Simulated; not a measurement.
# N3OCH2, r2SCAN: a self-consistent calculation at fixed positions

Program: an electronic-structure code (development build), plane waves with its own PAW datasets. The system is an isolated atom, molecule or cluster in a periodic box.

## Input

Lengths are in Å, energies in eV and positions fractional. Keys for the starting density, mixing and convergence are left out.

```yaml
crystal:
  lattice:
    - [10.949496, 0.0, 0.0]
    - [0.0, 11.891434, 0.0]
    - [0.0, 0.0, 12.124815]
  atoms:
    - { symbol: "N", position: [0.522201863, 0.594739253, 0.392600192], spin: 0.0 }
    - { symbol: O, position: [0.413262383, 0.606554284, 0.4433264], spin: 0.0 }
    - { symbol: "N", position: [0.408114896, 0.541065132, 0.532764244], spin: 1.0 }
    - { symbol: C, position: [0.525734517, 0.479573287, 0.537068778], spin: 0.0 }
    - { symbol: "N", position: [0.591885104, 0.525545436, 0.43804419], spin: 0.0 }
    - { symbol: H, position: [0.513629891, 0.393445716, 0.527078566], spin: 0.0 }
    - { symbol: H, position: [0.575550817, 0.499211616, 0.607399808], spin: 0.0 }
kpoints:
  mp_grid: { grid: [1, 1, 1], shift: [0.0, 0.0, 0.0] }
magnetization:
  spin_polarized: true
scf:
  occupations: { method: fermi_dirac, width: 0.0522 }
hamiltonian:
  pseudopotentials: { kind: paw }
  xc: r2scan
basis:
  ecutwfc: 500
```

## Result

- Free energy: -2000.7202 eV per cell, -285.8172 eV per atom (its zero depends on the PAW datasets)
- Energy extrapolated to zero smearing: -2000.7202 eV per cell
- Valence electrons: 27
- k-points at the start of the run: 1
- Spin: collinear
- Total spin moment of the cell: about 1.0 μB

Electrons near each atom are the smooth valence density's integral over a sphere (radii in Å: N 1.02, O 0.95, C 1.06, H 0.66). The spheres may overlap, only waves up to 11 Å⁻¹ are summed, and the values aren't ionic charges. The spin moments are the program's own, from other spheres that don't overlap.

| Atom | Electrons | Spin moment, μB |
|---|---|---|
| N 1 | 5.69 | -0.03 |
| O 2 | 6.07 | 0.09 |
| N 3 | 5.28 | 0.38 |
| C 4 | 4.83 | -0.01 |
| N 5 | 5.48 | 0.05 |
| H 6 | 0.94 | 0.03 |
| H 7 | 0.94 | 0.03 |

Long-wave Fourier components of the smooth valence density, as its integral over the cell times exp(-iG·r), in electrons:

| h k l | d, Å | Re | Im |
|---|---|---|---|
| 0 0 1 | 12.125 | -24.0 | -4.40 |
| 0 1 0 | 11.891 | -23.6 | 7.41 |
| 1 0 0 | 10.950 | -23.3 | -1.28 |
| 0 1 1 | 8.490 | 24.2 | -2.95 |
| 0 1 -1 | 8.490 | 17.9 | -9.69 |
| 1 0 1 | 8.126 | 21.3 | 5.33 |
| 1 0 -1 | 8.126 | 20.0 | -2.41 |
| 1 1 0 | 8.055 | 22.3 | -5.62 |
| 1 -1 0 | 8.055 | 18.5 | 7.00 |
| 1 1 1 | 6.709 | -23.5 | 1.41 |
| 1 1 -1 | 6.709 | -16.3 | 7.45 |
| 1 -1 1 | 6.709 | -14.2 | -9.09 |
| 1 -1 -1 | 6.709 | -18.5 | -3.35 |
| 0 0 2 | 6.062 | 16.4 | 6.66 |

This state isn't known to be the ground state.
